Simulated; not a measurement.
# Er2In3Rh3, PBE: a self-consistent calculation at fixed positions

Program: an electronic-structure code (development build), plane waves with its own PAW datasets. The cell is a crystal's, with a point defect. It was generated, and needn't be a real material.

## Input

Lengths are in Å, energies in eV and positions fractional. Keys for the starting density, mixing and convergence are left out.

```yaml
crystal:
  lattice:
    - [7.355051, 0.015317, -0.024108]
    - [-3.664261, 6.339108, 0.010255]
    - [-0.012402, -0.001068, 3.759974]
  atoms:
    - { symbol: Er, position: [0.585754, 0.989375, 0.521535] }
    - { symbol: Er, position: [0.400868, 0.400739, 0.5116] }
    - { symbol: In, position: [0.250382, 0.998193, 0.998952] }
    - { symbol: In, position: [0.73988, 0.735614, 0.006977] }
    - { symbol: In, position: [0.015981, 0.258446, 0.983517] }
    - { symbol: Rh, position: [0.332651, 0.665524, 0.99601] }
    - { symbol: Rh, position: [0.659907, 0.33482, 0.968291] }
    - { symbol: Rh, position: [0.006443, 0.013432, 0.468967] }
kpoints:
  mp_grid: { grid: [3, 3, 5], shift: [0.0, 0.0, 0.0] }
magnetization:
  spin_polarized: false
scf:
  occupations: { method: fermi_dirac }
  lower_state_search: "off"
hamiltonian:
  pseudopotentials: { kind: paw }
  xc: pbe
basis:
  ecutwfc: 420
```

## Result

- Free energy: -60176.3395 eV per cell, -7522.0424 eV per atom (its zero depends on the PAW datasets)
- Energy extrapolated to zero smearing: -60175.7365 eV per cell
- Valence electrons: 134
- k-points at the start of the run: 23
- Spin: not polarised

Electrons near each atom are the smooth valence density's integral over a sphere (radii in Å: Er 1.40, In 1.40, Rh 1.40). The spheres may overlap, only waves up to 11 Å⁻¹ are summed, and the values aren't ionic charges.

| Atom | Electrons |
|---|---|
| Er 1 | 20.10 |
| Er 2 | 20.16 |
| In 3 | 11.67 |
| In 4 | 11.63 |
| In 5 | 11.68 |
| Rh 6 | 16.24 |
| Rh 7 | 16.20 |
| Rh 8 | 16.52 |

Long-wave Fourier components of the smooth valence density, as its integral over the cell times exp(-iG·r), in electrons:

| h k l | d, Å | Re | Im |
|---|---|---|---|
| 1 0 0 | 6.375 | -22.9 | -3.54 |
| 1 -1 0 | 6.352 | 15.8 | 11.1 |
| 0 1 0 | 6.347 | 13.0 | -11.3 |
| 0 0 1 | 3.760 | 6.48 | 4.38 |
| 2 -1 0 | 3.677 | 22.9 | -5.47 |
| 1 1 0 | 3.674 | 17.8 | 3.00 |
| 1 -2 0 | 3.661 | 1.14 | 4.37 |
| 1 0 -1 | 3.247 | 11.3 | 5.73 |
| 1 -1 -1 | 3.243 | -16.3 | -5.09 |
| 0 1 -1 | 3.236 | -21.6 | 11.4 |
| 0 1 1 | 3.234 | -15.2 | 6.78 |
| 1 0 1 | 3.230 | 8.01 | -5.14 |
| 1 -1 1 | 3.228 | -16.4 | -13.7 |
| 2 0 0 | 3.188 | 4.94 | -2.96 |

This state isn't known to be the ground state.
